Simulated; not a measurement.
# CoHf, a composed functional: a self-consistent calculation at fixed positions

Program: an electronic-structure code (development build), plane waves with its own PAW datasets. The cell is a known structure type with other elements put in, at an estimated volume. It was generated, and needn't be a real material.

## Input

Lengths are in Å, energies in eV and positions fractional. Keys for the starting density, mixing and convergence are left out.

```yaml
crystal:
  lattice:
    - [3.146796, 0.0, 0.0]
    - [0.0, 3.146796, 0.0]
    - [0.0, 0.0, 3.146796]
  atoms:
    - { symbol: Co, position: [0.5, 0.5, 0.5] }
    - { symbol: Hf, position: [0.0, 0.0, 0.0] }
kpoints:
  mp_grid: { grid: [4, 4, 4], shift: [0, 0, 0] }
magnetization:
  spin_polarized: false
scf:
  occupations: { method: fermi_dirac }
hamiltonian:
  pseudopotentials: { kind: paw }
  xc: { preset: r2scan0, exx: 0.212 }
basis:
  ecutwfc: 500
```

## Result

The hybrid ran on the mesh above. Its free energy and density were then corrected to a 6×6×6 mesh, by adding the change that an r2SCAN run showed between the two meshes.

- Free energy: -20858.1316 eV per cell, -10429.0658 eV per atom (its zero depends on the PAW datasets)
- Valence electrons: 43
- k-points at the start of the run: 10
- Spin: not polarised

Electrons near each atom are the smooth valence density's integral over a sphere (radii in Å: Co 1.39, Hf 1.40). The spheres may overlap, only waves up to 11 Å⁻¹ are summed, and the values aren't ionic charges.

| Atom | Electrons |
|---|---|
| Co 1 | 17.04 |
| Hf 2 | 24.03 |

Long-wave Fourier components of the smooth valence density, as its integral over the cell times exp(-iG·r), in electrons:

| h k l | d, Å | Re | Im |
|---|---|---|---|
| 0 0 1 | 3.147 | 4.88 | 0.00 |
| 0 1 0 | 3.147 | 4.88 | 0.00 |
| 1 0 0 | 3.147 | 4.88 | 0.00 |
| 0 1 1 | 2.225 | 24.0 | 0.00 |
| 0 1 -1 | 2.225 | 24.0 | 0.00 |
| 1 0 1 | 2.225 | 24.0 | 0.00 |
| 1 0 -1 | 2.225 | 24.0 | 0.00 |
| 1 1 0 | 2.225 | 24.0 | 0.00 |
| 1 -1 0 | 2.225 | 24.0 | 0.00 |
| 1 1 1 | 1.817 | 2.10 | 0.00 |
| 1 1 -1 | 1.817 | 2.10 | 0.00 |
| 1 -1 1 | 1.817 | 2.10 | 0.00 |
| 1 -1 -1 | 1.817 | 2.10 | 0.00 |
| 0 0 2 | 1.573 | 16.1 | 0.00 |

This state isn't known to be the ground state.
